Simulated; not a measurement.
# La7V16, a composed functional: a self-consistent calculation at fixed positions

Program: an electronic-structure code (development build), plane waves with its own PAW datasets. The cell is a crystal's, with a point defect. It was generated, and needn't be a real material.

## Input

Lengths are in Å, energies in eV and positions fractional. Keys for the starting density, mixing and convergence are left out.

```yaml
crystal:
  lattice:
    - [-3.99991, 4.262799, 7.874047]
    - [4.063716, -3.998193, 7.773646]
    - [4.029382, 4.128065, 0.082103]
  atoms:
    - { symbol: La, position: [0.001469, 0.998964, 0.998839] }
    - { symbol: La, position: [0.995382, 0.506887, 0.498406] }
    - { symbol: La, position: [0.497364, 0.003556, 0.497908] }
    - { symbol: La, position: [0.501451, 0.501189, 0.007221] }
    - { symbol: La, position: [0.123962, 0.126383, 0.492412] }
    - { symbol: La, position: [0.128312, 0.627051, 0.99659] }
    - { symbol: La, position: [0.628292, 0.121131, 0.006537] }
    - { symbol: V, position: [0.30797, 0.316027, 0.25624] }
    - { symbol: V, position: [0.307015, 0.822076, 0.749134] }
    - { symbol: V, position: [0.818244, 0.314503, 0.753312] }
    - { symbol: V, position: [0.808773, 0.817503, 0.253716] }
    - { symbol: V, position: [0.059473, 0.313329, 0.007821] }
    - { symbol: V, position: [0.061301, 0.817501, 0.499437] }
    - { symbol: V, position: [0.560506, 0.315462, 0.504406] }
    - { symbol: V, position: [0.563615, 0.813662, 0.998618] }
    - { symbol: V, position: [0.311964, 0.312558, 0.747582] }
    - { symbol: V, position: [0.312265, 0.820134, 0.2528] }
    - { symbol: V, position: [0.814641, 0.307923, 0.25457] }
    - { symbol: V, position: [0.810607, 0.812115, 0.741885] }
    - { symbol: V, position: [0.309211, 0.062315, 0.001599] }
    - { symbol: V, position: [0.311336, 0.555095, 0.496469] }
    - { symbol: V, position: [0.81076, 0.063295, 0.483893] }
    - { symbol: V, position: [0.814742, 0.567949, 0.998459] }
kpoints:
  mp_grid: { grid: [2, 2, 3], shift: [0.0, 0.0, 0.5] }
magnetization:
  spin_polarized: false
scf:
  occupations: { method: fermi_dirac }
  lower_state_search: "off"
hamiltonian:
  pseudopotentials: { kind: paw }
  xc: { exchange: r2scan, correlation: pbesol }
basis:
  ecutwfc: 500
```

## Result

- Free energy: -90634.2519 eV per cell, -3940.6196 eV per atom (its zero depends on the PAW datasets)
- Energy extrapolated to zero smearing: -90633.5013 eV per cell
- Valence electrons: 285
- k-points at the start of the run: 8
- Spin: not polarised

Electrons near each atom are the smooth valence density's integral over a sphere (radii in Å: La 1.40, V 1.40). The spheres may overlap, only waves up to 11 Å⁻¹ are summed, and the values aren't ionic charges.

| Atom | Electrons |
|---|---|
| La 1 | 8.35 |
| La 2 | 8.32 |
| La 3 | 8.33 |
| La 4 | 8.28 |
| La 5 | 8.36 |
| La 6 | 8.34 |
| La 7 | 8.34 |
| V 8 | 11.99 |
| V 9 | 11.95 |
| V 10 | 11.93 |
| V 11 | 11.96 |
| V 12 | 11.98 |
| V 13 | 11.97 |
| V 14 | 11.93 |
| V 15 | 11.93 |
| V 16 | 11.98 |
| V 17 | 11.97 |
| V 18 | 11.98 |
| V 19 | 11.96 |
| V 20 | 12.00 |
| V 21 | 11.96 |
| V 22 | 12.01 |
| V 23 | 11.94 |

Long-wave Fourier components of the smooth valence density, as its integral over the cell times exp(-iG·r), in electrons:

| h k l | d, Å | Re | Im |
|---|---|---|---|
| 1 0 0 | 9.363 | 8.38 | -7.07 |
| 0 1 0 | 9.210 | 8.71 | -7.29 |
| 1 1 0 | 7.821 | -1.30 | 8.80 |
| 1 -1 0 | 5.770 | -6.77 | -0.02 |
| 0 0 1 | 5.765 | 6.31 | -2.66 |
| 1 0 1 | 4.991 | -4.14 | 4.96 |
| 0 1 -1 | 4.891 | -3.27 | 7.38 |
| 0 1 1 | 4.882 | -6.10 | 4.29 |
| 1 0 -1 | 4.831 | -5.04 | 5.31 |
| 2 1 0 | 4.782 | -4.87 | -6.63 |
| 1 2 0 | 4.721 | -3.85 | -8.15 |
| 1 1 1 | 4.706 | -30.5 | -41.3 |
| 2 0 0 | 4.682 | -33.4 | 38.8 |
| 0 2 0 | 4.605 | -29.0 | 41.4 |

This state isn't known to be the ground state.
